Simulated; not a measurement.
# AgBr2Fe, a composed functional: a self-consistent calculation at fixed positions

Program: an electronic-structure code (development build), plane waves with its own PAW datasets. The cell is a known structure type with other elements put in, at an estimated volume. It was generated, and needn't be a real material.

## Input

Lengths are in Å, energies in eV and positions fractional. Keys for the starting density, mixing and convergence are left out.

```yaml
crystal:
  lattice:
    - [3.81396249, 0.0, 0.0]
    - [-1.90698125, 3.30299175, 0.0]
    - [-1.90698125, 1.10099328, 7.77660122]
  atoms:
    - { symbol: Ag, position: [0.0, 0.0, 0.0] }
    - { symbol: Br, position: [0.1112, 0.8888, 0.3336] }
    - { symbol: Br, position: [0.8888, 0.1112, 0.6664] }
    - { symbol: Fe, position: [0.5, 0.5, 0.5] }
kpoints:
  mp_grid: { grid: [6, 6, 3], shift: [0.5, 0.5, 0.0] }
magnetization:
  spin_polarized: false
scf:
  occupations: { method: fermi_dirac, width: 0.0149 }
  lower_state_search: "off"
hamiltonian:
  pseudopotentials: { kind: paw }
  xc: { exchange: { slater: 0.47, rpw86: 0.53 }, correlation: pbesol }
basis:
  ecutwfc: 420
```

## Result

- Free energy: -17487.2880 eV per cell, -4371.8220 eV per atom (its zero depends on the PAW datasets)
- Energy extrapolated to zero smearing: -17487.2872 eV per cell
- Valence electrons: 49
- k-points at the start of the run: 33
- Spin: not polarised

Electrons near each atom are the smooth valence density's integral over a sphere (radii in Å: Ag 1.40, Br 1.40, Fe 1.40). The spheres may overlap, only waves up to 11 Å⁻¹ are summed, and the values aren't ionic charges.

| Atom | Electrons |
|---|---|
| Ag 1 | 17.91 |
| Br 2 | 6.11 |
| Br 3 | 6.11 |
| Fe 4 | 15.51 |

Long-wave Fourier components of the smooth valence density, as its integral over the cell times exp(-iG·r), in electrons:

| h k l | d, Å | Re | Im |
|---|---|---|---|
| 0 0 1 | 7.777 | -3.46 | 0.00 |
| 0 0 2 | 3.888 | 23.6 | 0.00 |
| 0 1 0 | 3.270 | 6.30 | 0.00 |
| 1 0 0 | 3.270 | 6.30 | 0.00 |
| 1 -1 -1 | 3.270 | 6.31 | 0.00 |
| 0 1 1 | 3.178 | 26.0 | 0.00 |
| 1 0 -1 | 3.178 | 26.0 | 0.00 |
| 1 -1 0 | 3.178 | 26.0 | 0.00 |
| 0 1 -1 | 2.874 | 18.6 | 0.00 |
| 1 0 1 | 2.874 | 18.6 | 0.00 |
| 1 -1 -2 | 2.874 | 18.6 | 0.00 |
| 0 1 2 | 2.696 | -3.28 | 0.00 |
| 1 0 -2 | 2.696 | -3.28 | 0.00 |
| 1 -1 1 | 2.696 | -3.28 | 0.00 |

This state isn't known to be the ground state.
